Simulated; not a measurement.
# F9Ta2Na2Ca3, revPBE: a self-consistent calculation at fixed positions

Program: an electronic-structure code (development build), plane waves with its own PAW datasets. The cell is a known structure type with other elements put in, then strained and with its atoms displaced. It was generated, and needn't be a real material.

## Input

Lengths are in Å, energies in eV and positions fractional. Keys for the starting density, mixing and convergence are left out.

```yaml
crystal:
  lattice:
    - [2.973283, 4.967517, -0.064885]
    - [-3.13751, 5.062334, 0.116499]
    - [-3.332418, 1.760062, 8.07452]
  atoms:
    - { symbol: F, position: [0.192451, 0.047987, 0.324348] }
    - { symbol: F, position: [0.785554, 0.856211, 0.310682] }
    - { symbol: F, position: [0.36204, 0.502343, 0.301153] }
    - { symbol: F, position: [0.19941, 0.965435, 0.681558] }
    - { symbol: F, position: [0.644215, 0.152236, 0.691036] }
    - { symbol: F, position: [0.830904, 0.540027, 0.68276] }
    - { symbol: F, position: [0.271261, 0.737282, 0.006278] }
    - { symbol: F, position: [0.982325, 0.276581, 0.998297] }
    - { symbol: F, position: [0.719576, 0.025833, 0.998282] }
    - { symbol: Ta, position: [0.074194, 0.897344, 0.208683] }
    - { symbol: Ta, position: [0.950097, 0.105134, 0.822157] }
    - { symbol: Na, position: [0.22493, 0.603647, 0.607357] }
    - { symbol: Na, position: [0.769908, 0.392697, 0.393765] }
    - { symbol: Ca, position: [0.367873, 0.255757, 0.106748] }
    - { symbol: Ca, position: [0.643405, 0.728304, 0.885928] }
    - { symbol: Ca, position: [0.48654, 0.996429, 0.499] }
kpoints:
  mp_grid: { grid: [4, 4, 3], shift: [0.0, 0.0, 0.0] }
magnetization:
  spin_polarized: false
scf:
  occupations: { method: cold, width: 0.0291 }
  lower_state_search: "off"
hamiltonian:
  pseudopotentials: { kind: paw }
  xc: revpbe
basis:
  ecutwfc: 420
```

## Result

- Free energy: -35611.4086 eV per cell, -2225.7130 eV per atom (its zero depends on the PAW datasets)
- Energy extrapolated to zero smearing: -35611.4093 eV per cell
- Valence electrons: 137
- k-points at the start of the run: 26
- Spin: not polarised

Electrons near each atom are the smooth valence density's integral over a sphere (radii in Å: F 0.96, Ta 1.40, Na 1.40, Ca 1.40). The spheres may overlap, only waves up to 11 Å⁻¹ are summed, and the values aren't ionic charges.

| Atom | Electrons |
|---|---|
| F 1 | 6.85 |
| F 2 | 6.76 |
| F 3 | 6.78 |
| F 4 | 6.75 |
| F 5 | 6.79 |
| F 6 | 6.73 |
| F 7 | 6.76 |
| F 8 | 6.79 |
| F 9 | 6.75 |
| Ta 10 | 11.65 |
| Ta 11 | 11.51 |
| Na 12 | 8.33 |
| Na 13 | 8.34 |
| Ca 14 | 8.55 |
| Ca 15 | 8.54 |
| Ca 16 | 8.61 |

Long-wave Fourier components of the smooth valence density, as its integral over the cell times exp(-iG·r), in electrons:

| h k l | d, Å | Re | Im |
|---|---|---|---|
| 0 0 1 | 7.964 | 4.27 | -0.69 |
| 0 1 1 | 5.224 | 8.49 | -3.74 |
| 1 0 0 | 4.978 | 7.56 | -1.03 |
| 1 1 0 | 4.897 | 15.1 | -3.22 |
| 1 0 -1 | 4.803 | 20.9 | -0.15 |
| 0 1 0 | 4.734 | 21.0 | -0.01 |
| 1 1 1 | 4.637 | 14.8 | -0.70 |
| 0 1 2 | 4.076 | -5.95 | -0.51 |
| 0 0 2 | 3.982 | -7.29 | 2.03 |
| 1 1 -1 | 3.823 | -4.12 | 2.30 |
| 1 0 1 | 3.809 | -4.62 | 3.65 |
| 1 0 -2 | 3.584 | 7.91 | -1.04 |
| 1 1 2 | 3.474 | 5.86 | -0.05 |
| 0 1 -1 | 3.448 | 6.61 | -1.72 |

This state isn't known to be the ground state.
